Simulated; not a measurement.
# O4C4H2Li2, PBE: a self-consistent calculation at fixed positions

Program: an electronic-structure code (development build), plane waves with its own PAW datasets. The cell comes from a database entry, at a slightly scaled volume.

## Input

Lengths are in Å, energies in eV and positions fractional. Keys for the starting density, mixing and convergence are left out.

```yaml
crystal:
  lattice:
    - [3.308773, 0.0, 0.0]
    - [0.958823, 4.789754, 0.0]
    - [0.436744, 1.640128, 7.208373]
  atoms:
    - { symbol: O, position: [0.89721, 0.81525, 0.71909] }
    - { symbol: O, position: [0.10279, 0.18475, 0.28091] }
    - { symbol: O, position: [0.59625, 0.27147, 0.64509] }
    - { symbol: O, position: [0.40375, 0.72853, 0.35491] }
    - { symbol: C, position: [0.7996, 0.06094, 0.75257] }
    - { symbol: C, position: [0.2004, 0.93906, 0.24743] }
    - { symbol: C, position: [0.9194, 0.10644, 0.93227] }
    - { symbol: C, position: [0.0806, 0.89356, 0.06773] }
    - { symbol: H, position: [0.860289, 0.321404, 0.94742] }
    - { symbol: H, position: [0.139711, 0.678596, 0.05258] }
    - { symbol: Li, position: [0.4499, 0.6788, 0.6228] }
    - { symbol: Li, position: [0.5501, 0.3212, 0.3772] }
kpoints:
  mp_grid: { grid: [6, 4, 3], shift: [0.5, 0.5, 0.5] }
magnetization:
  spin_polarized: false
scf:
  occupations: { method: fermi_dirac }
  lower_state_search: "off"
hamiltonian:
  pseudopotentials: { kind: paw }
  xc: pbe
basis:
  ecutwfc: 420
```

## Result

- Free energy: -3717.3081 eV per cell, -309.7757 eV per atom (its zero depends on the PAW datasets)
- Energy extrapolated to zero smearing: -3717.3081 eV per cell
- Valence electrons: 48
- k-points at the start of the run: 36
- Spin: not polarised

Electrons near each atom are the smooth valence density's integral over a sphere (radii in Å: O 0.95, C 1.06, H 0.66, Li 1.40). The spheres may overlap, only waves up to 11 Å⁻¹ are summed, and the values aren't ionic charges.

| Atom | Electrons |
|---|---|
| O 1 | 6.00 |
| O 2 | 6.00 |
| O 3 | 6.01 |
| O 4 | 6.01 |
| C 5 | 5.72 |
| C 6 | 5.72 |
| C 7 | 4.74 |
| C 8 | 4.74 |
| H 9 | 0.91 |
| H 10 | 0.91 |
| Li 11 | 3.59 |
| Li 12 | 3.59 |

Long-wave Fourier components of the smooth valence density, as its integral over the cell times exp(-iG·r), in electrons:

| h k l | d, Å | Re | Im |
|---|---|---|---|
| 0 0 1 | 7.208 | -4.62 | 0.00 |
| 0 1 0 | 4.670 | 10.6 | 0.00 |
| 0 1 1 | 4.389 | 5.46 | 0.00 |
| 0 0 2 | 3.604 | -11.6 | 0.00 |
| 0 1 -1 | 3.574 | 4.90 | 0.00 |
| 1 0 0 | 3.244 | 2.83 | 0.00 |
| 0 1 2 | 3.220 | -4.07 | 0.00 |
| 1 0 1 | 2.975 | -3.40 | 0.00 |
| 1 0 -1 | 2.942 | 23.8 | 0.00 |
| 1 1 0 | 2.936 | 14.2 | 0.00 |
| 1 1 1 | 2.877 | -14.4 | 0.00 |
| 0 1 -2 | 2.589 | -4.86 | 0.00 |
| 1 1 -1 | 2.584 | 12.2 | 0.00 |
| 1 1 2 | 2.468 | 7.96 | 0.00 |

This state isn't known to be the ground state.
